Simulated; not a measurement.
# PrKP2, a composed functional: a self-consistent calculation at fixed positions

Program: an electronic-structure code (development build), plane waves with its own PAW datasets. The cell is a known structure type with other elements put in, then strained and with its atoms displaced. It was generated, and needn't be a real material.

## Input

Lengths are in Å, energies in eV and positions fractional. Keys for the starting density, mixing and convergence are left out.

```yaml
crystal:
  lattice:
    - [4.195637, -0.009708, 0.038381]
    - [-2.106226, 3.719117, -0.015862]
    - [0.073501, -2.469373, 7.260751]
  atoms:
    - { symbol: Pr, position: [0.032293, 0.038524, 0.017318] }
    - { symbol: K, position: [0.512237, 0.053382, 0.515935] }
    - { symbol: P, position: [0.219229, 0.55236, 0.790445] }
    - { symbol: P, position: [0.679859, 0.414313, 0.193817] }
kpoints:
  mp_grid: { grid: [5, 5, 3], shift: [0.5, 0.5, 0.5] }
magnetization:
  spin_polarized: false
scf:
  occupations: { method: gaussian, width: 0.0933 }
  lower_state_search: "off"
hamiltonian:
  pseudopotentials: { kind: paw }
  xc: { exchange: { b88: 0.23, rpbe: 0.77 }, correlation: pbesol }
basis:
  ecutwfc: 420
```

## Result

- Free energy: -10029.6299 eV per cell, -2507.4075 eV per atom (its zero depends on the PAW datasets)
- Energy extrapolated to zero smearing: -10029.6296 eV per cell
- Valence electrons: 32
- k-points at the start of the run: 38
- Spin: not polarised

Electrons near each atom are the smooth valence density's integral over a sphere (radii in Å: Pr 1.40, K 1.40, P 1.39). The spheres may overlap, only waves up to 11 Å⁻¹ are summed, and the values aren't ionic charges.

| Atom | Electrons |
|---|---|
| Pr 1 | 10.50 |
| K 2 | 7.88 |
| P 3 | 4.35 |
| P 4 | 4.53 |

Long-wave Fourier components of the smooth valence density, as its integral over the cell times exp(-iG·r), in electrons:

| h k l | d, Å | Re | Im |
|---|---|---|---|
| 0 0 1 | 7.262 | 5.65 | -0.24 |
| 0 1 -1 | 3.660 | 1.96 | 0.43 |
| 0 0 2 | 3.631 | 8.42 | -3.13 |
| 1 0 0 | 3.606 | 0.31 | -1.21 |
| 1 -1 0 | 3.600 | -0.30 | -1.62 |
| 0 1 0 | 3.518 | 7.58 | -4.02 |
| 1 -1 1 | 3.486 | 7.66 | -0.86 |
| 1 0 -1 | 3.440 | 7.75 | -1.81 |
| 0 1 -2 | 3.066 | 14.7 | -0.81 |
| 1 0 1 | 3.054 | 13.7 | -1.36 |
| 1 -1 -1 | 3.017 | 13.2 | 3.05 |
| 0 1 1 | 2.829 | -1.69 | -0.08 |
| 1 -1 2 | 2.824 | -0.68 | -1.50 |
| 1 0 -2 | 2.773 | -1.08 | -0.88 |

This state isn't known to be the ground state.
